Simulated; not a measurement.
# Fe4Cr4P4, a composed functional: a self-consistent calculation at fixed positions

Program: an electronic-structure code (development build), plane waves with its own PAW datasets. The cell is strained, with displaced atoms. It was generated, and needn't be a real material.

## Input

Lengths are in Å, energies in eV and positions fractional. Keys for the starting density, mixing and convergence are left out.

```yaml
crystal:
  lattice:
    - [5.833078, 0.064277, 0.100878]
    - [0.039329, 3.596146, -0.006906]
    - [0.115146, -0.012883, 6.739272]
  atoms:
    - { symbol: Fe, position: [0.161257, 0.225228, 0.565932] }
    - { symbol: Fe, position: [0.372631, 0.793773, 0.05492] }
    - { symbol: Fe, position: [0.616144, 0.279519, 0.949889] }
    - { symbol: Fe, position: [0.852329, 0.701148, 0.46066] }
    - { symbol: Cr, position: [0.039259, 0.195811, 0.15517] }
    - { symbol: Cr, position: [0.514596, 0.775383, 0.709265] }
    - { symbol: Cr, position: [0.546283, 0.333573, 0.332053] }
    - { symbol: Cr, position: [0.000811, 0.740321, 0.83682] }
    - { symbol: P, position: [0.739608, 0.224904, 0.611073] }
    - { symbol: P, position: [0.729969, 0.778583, 0.118989] }
    - { symbol: P, position: [0.277698, 0.186265, 0.837154] }
    - { symbol: P, position: [0.231619, 0.741928, 0.391873] }
kpoints:
  mp_grid: { grid: [3, 5, 3], shift: [0.5, 0.0, 0.0] }
magnetization:
  spin_polarized: false
scf:
  occupations: { method: fermi_dirac, width: 0.0189 }
  lower_state_search: "off"
hamiltonian:
  pseudopotentials: { kind: paw }
  xc: { exchange: slater, correlation: lda }
basis:
  ecutwfc: 420
```

## Result

- Free energy: -33879.7822 eV per cell, -2823.3152 eV per atom (its zero depends on the PAW datasets)
- Energy extrapolated to zero smearing: -33879.7702 eV per cell
- Valence electrons: 140
- k-points at the start of the run: 23
- Spin: not polarised

Electrons near each atom are the smooth valence density's integral over a sphere (radii in Å: Fe 1.40, Cr 1.40, P 1.39). The spheres may overlap, only waves up to 11 Å⁻¹ are summed, and the values aren't ionic charges.

| Atom | Electrons |
|---|---|
| Fe 1 | 16.76 |
| Fe 2 | 16.67 |
| Fe 3 | 16.71 |
| Fe 4 | 16.59 |
| Cr 5 | 13.43 |
| Cr 6 | 14.11 |
| Cr 7 | 13.76 |
| Cr 8 | 13.57 |
| P 9 | 5.54 |
| P 10 | 5.38 |
| P 11 | 6.02 |
| P 12 | 5.25 |

Long-wave Fourier components of the smooth valence density, as its integral over the cell times exp(-iG·r), in electrons:

| h k l | d, Å | Re | Im |
|---|---|---|---|
| 0 0 1 | 6.736 | 3.19 | 4.32 |
| 1 0 0 | 5.829 | -5.34 | 0.20 |
| 1 0 1 | 4.485 | -11.7 | -3.86 |
| 1 0 -1 | 4.335 | -14.7 | -2.88 |
| 0 1 0 | 3.595 | 0.24 | 1.33 |
| 0 0 2 | 3.368 | 16.1 | -0.77 |
| 0 1 -1 | 3.178 | 19.0 | -1.67 |
| 0 1 1 | 3.166 | -5.29 | 4.67 |
| 1 1 0 | 3.091 | 0.17 | -9.17 |
| 1 -1 0 | 3.030 | 7.09 | -11.1 |
| 1 0 2 | 2.961 | -16.2 | -3.18 |
| 2 0 0 | 2.915 | 20.4 | -11.0 |
| 1 0 -2 | 2.874 | 20.8 | 4.97 |
| 1 1 1 | 2.825 | 22.2 | -10.6 |

This state isn't known to be the ground state.
